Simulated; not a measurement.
# F8Li2Pd2, r2SCAN: a self-consistent calculation at fixed positions

Program: an electronic-structure code (development build), plane waves with its own PAW datasets. The cell is a known structure type with other elements put in, then strained and with its atoms displaced. It was generated, and needn't be a real material.

## Input

Lengths are in Å, energies in eV and positions fractional. Keys for the starting density, mixing and convergence are left out.

```yaml
crystal:
  lattice:
    - [-0.111322, 5.498026, -0.175646]
    - [5.495654, -2.86426, 0.131105]
    - [2.249421, 0.110402, -4.6715]
  atoms:
    - { symbol: F, position: [0.163071, 0.191477, 0.855254] }
    - { symbol: F, position: [0.97586, 0.777455, 0.676021] }
    - { symbol: F, position: [0.790854, 0.764192, 0.170016] }
    - { symbol: F, position: [0.001385, 0.206553, 0.341124] }
    - { symbol: Li, position: [0.00637, 0.985709, 0.763875] }
    - { symbol: Li, position: [0.999969, 0.994442, 0.251989] }
    - { symbol: F, position: [0.450602, 0.776585, 0.549324] }
    - { symbol: F, position: [0.670187, 0.223163, 0.965654] }
    - { symbol: F, position: [0.558665, 0.233535, 0.435855] }
    - { symbol: F, position: [0.335394, 0.772313, 0.065875] }
    - { symbol: Pd, position: [0.505184, 0.502951, 0.513085] }
    - { symbol: Pd, position: [0.007717, 0.500263, 0.023025] }
kpoints:
  mp_grid: { grid: [4, 4, 4], shift: [0.5, 0.0, 0.5] }
magnetization:
  spin_polarized: false
scf:
  occupations: { method: cold, width: 0.0803 }
  lower_state_search: "off"
hamiltonian:
  pseudopotentials: { kind: paw }
  xc: r2scan
total_charge: -1
basis:
  ecutwfc: 500
```

## Result

- Free energy: -20851.4114 eV per cell, -1737.6176 eV per atom (its zero depends on the PAW datasets)
- Energy extrapolated to zero smearing: -20851.4110 eV per cell
- Valence electrons: 99
- k-points at the start of the run: 32
- Spin: not polarised

Electrons near each atom are the smooth valence density's integral over a sphere (radii in Å: F 0.96, Li 1.40, Pd 1.40). The spheres may overlap, only waves up to 11 Å⁻¹ are summed, and the values aren't ionic charges.

| Atom | Electrons |
|---|---|
| F 1 | 6.86 |
| F 2 | 6.82 |
| F 3 | 6.85 |
| F 4 | 6.81 |
| Li 5 | 8.03 |
| Li 6 | 6.50 |
| F 7 | 6.70 |
| F 8 | 6.69 |
| F 9 | 6.68 |
| F 10 | 6.73 |
| Pd 11 | 17.60 |
| Pd 12 | 17.53 |

Long-wave Fourier components of the smooth valence density, as its integral over the cell times exp(-iG·r), in electrons:

| h k l | d, Å | Re | Im |
|---|---|---|---|
| 1 -1 0 | 4.929 | 3.17 | 0.62 |
| 0 1 0 | 4.912 | -15.6 | 1.07 |
| 0 0 1 | 4.682 | 0.84 | -2.83 |
| 1 0 0 | 4.661 | 3.71 | 1.78 |
| 0 1 1 | 4.481 | -0.38 | 0.82 |
| 1 0 1 | 3.837 | 34.9 | -2.17 |
| 1 -1 -1 | 3.695 | -32.8 | -3.56 |
| 1 -1 1 | 3.157 | -18.4 | 4.02 |
| 1 -2 -1 | 2.962 | 24.5 | 1.64 |
| 1 0 -1 | 2.944 | 18.4 | -1.11 |
| 1 1 1 | 2.906 | -23.9 | 2.44 |
| 1 -2 0 | 2.897 | 5.91 | -0.67 |
| 0 1 -1 | 2.836 | 1.66 | -2.05 |
| 2 -1 0 | 2.743 | 7.52 | 1.74 |

This state isn't known to be the ground state.
